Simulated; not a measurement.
# Na4HgP2, PBE: a self-consistent calculation at fixed positions

Program: an electronic-structure code (development build), plane waves with its own PAW datasets. The cell is strained, with displaced atoms. It was generated, and needn't be a real material.

## Input

Lengths are in Å, energies in eV and positions fractional. Keys for the starting density, mixing and convergence are left out.

```yaml
crystal:
  lattice:
    - [4.757078, 0.031708, -0.068246]
    - [-2.351079, 4.311119, -0.096132]
    - [-0.133898, -3.139395, 8.77094]
  atoms:
    - { symbol: Na, position: [0.179642, 0.386172, 0.599584] }
    - { symbol: Na, position: [0.804019, 0.560223, 0.377279] }
    - { symbol: Hg, position: [0.922413, 0.941736, 0.984454] }
    - { symbol: P, position: [0.052934, 0.175421, 0.28826] }
    - { symbol: P, position: [0.870237, 0.813967, 0.703464] }
    - { symbol: Na, position: [0.381426, 0.835547, 0.185131] }
    - { symbol: Na, position: [0.597772, 0.170625, 0.777324] }
kpoints:
  mp_grid: { grid: [5, 5, 2], shift: [0.0, 0.0, 0.0] }
magnetization:
  spin_polarized: false
scf:
  occupations: { method: fermi_dirac }
  lower_state_search: "off"
hamiltonian:
  pseudopotentials: { kind: paw }
  xc: pbe
basis:
  ecutwfc: 420
```

## Result

- Free energy: -21272.4305 eV per cell, -3038.9186 eV per atom (its zero depends on the PAW datasets)
- Energy extrapolated to zero smearing: -21272.4281 eV per cell
- Valence electrons: 66
- k-points at the start of the run: 26
- Spin: not polarised

Electrons near each atom are the smooth valence density's integral over a sphere (radii in Å: Na 1.40, Hg 1.40, P 1.39). The spheres may overlap, only waves up to 11 Å⁻¹ are summed, and the values aren't ionic charges.

| Atom | Electrons |
|---|---|
| Na 1 | 8.33 |
| Na 2 | 8.35 |
| Hg 3 | 18.61 |
| P 4 | 4.38 |
| P 5 | 4.44 |
| Na 6 | 8.32 |
| Na 7 | 8.35 |

Long-wave Fourier components of the smooth valence density, as its integral over the cell times exp(-iG·r), in electrons:

| h k l | d, Å | Re | Im |
|---|---|---|---|
| 0 0 1 | 8.670 | 8.03 | 1.36 |
| 0 0 2 | 4.335 | -0.17 | 0.19 |
| 0 1 -1 | 4.304 | 14.6 | 6.08 |
| 1 0 0 | 4.100 | 12.6 | 7.96 |
| 1 -1 0 | 4.091 | 8.81 | 1.51 |
| 1 0 -1 | 4.048 | 8.37 | 6.15 |
| 0 1 0 | 4.030 | 11.6 | 3.26 |
| 1 -1 1 | 3.955 | 6.49 | 4.39 |
| 0 1 -2 | 3.701 | 2.71 | 5.86 |
| 1 -1 -1 | 3.488 | 8.97 | -1.42 |
| 1 0 1 | 3.439 | 1.03 | 5.11 |
| 1 0 -2 | 3.349 | 35.6 | -0.55 |
| 1 -1 2 | 3.250 | 35.0 | 7.64 |
| 0 1 1 | 3.231 | 34.1 | 10.2 |

This state isn't known to be the ground state.
